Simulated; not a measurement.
# Ge2ThPd2, r2SCAN: a self-consistent calculation at fixed positions

Program: an electronic-structure code (development build), plane waves with its own PAW datasets. The cell is a known structure type with other elements put in, at an estimated volume. It was generated, and needn't be a real material.

## Input

Lengths are in Å, energies in eV and positions fractional. Keys for the starting density, mixing and convergence are left out.

```yaml
crystal:
  lattice:
    - [0.0, 4.308453, 0.0]
    - [4.308453, 0.0, 0.0]
    - [2.154226, 2.154226, -5.114123]
  atoms:
    - { symbol: Ge, position: [0.375, 0.375, 0.25] }
    - { symbol: Ge, position: [0.625, 0.625, 0.75] }
    - { symbol: Th, position: [0.0, 0.0, 0.0] }
    - { symbol: Pd, position: [0.75, 0.25, 0.5] }
    - { symbol: Pd, position: [0.25, 0.75, 0.5] }
kpoints:
  mp_grid: { grid: [5, 5, 4], shift: [0.5, 0.5, 0.5] }
magnetization:
  spin_polarized: false
scf:
  occupations: { method: fermi_dirac }
  lower_state_search: "off"
hamiltonian:
  pseudopotentials: { kind: paw }
  xc: r2scan
basis:
  ecutwfc: 500
```

## Result

- Free energy: -35826.0728 eV per cell, -7165.2146 eV per atom (its zero depends on the PAW datasets)
- Energy extrapolated to zero smearing: -35826.0400 eV per cell
- Valence electrons: 76
- k-points at the start of the run: 30
- Spin: not polarised

Electrons near each atom are the smooth valence density's integral over a sphere (radii in Å: Ge 1.40, Th 1.40, Pd 1.40). The spheres may overlap, only waves up to 11 Å⁻¹ are summed, and the values aren't ionic charges.

| Atom | Electrons |
|---|---|
| Ge 1 | 13.28 |
| Ge 2 | 13.28 |
| Th 3 | 8.40 |
| Pd 4 | 17.56 |
| Pd 5 | 17.56 |

Long-wave Fourier components of the smooth valence density, as its integral over the cell times exp(-iG·r), in electrons:

| h k l | d, Å | Re | Im |
|---|---|---|---|
| 0 0 1 | 5.114 | -23.0 | 0.00 |
| 0 1 1 | 3.971 | -9.79 | 0.00 |
| 1 0 1 | 3.971 | -9.79 | 0.00 |
| 0 1 0 | 3.971 | -9.79 | 0.00 |
| 1 0 0 | 3.971 | -9.79 | 0.00 |
| 1 1 1 | 3.046 | -0.35 | 0.00 |
| 1 -1 0 | 3.046 | -0.35 | 0.00 |
| 0 1 2 | 2.674 | 15.6 | 0.00 |
| 0 1 -1 | 2.674 | 15.6 | 0.00 |
| 1 0 2 | 2.674 | 15.6 | 0.00 |
| 1 0 -1 | 2.674 | 15.6 | 0.00 |
| 1 1 0 | 2.617 | 23.4 | 0.00 |
| 1 1 2 | 2.617 | 23.4 | 0.00 |
| 1 -1 1 | 2.617 | 23.4 | 0.00 |

This state isn't known to be the ground state.
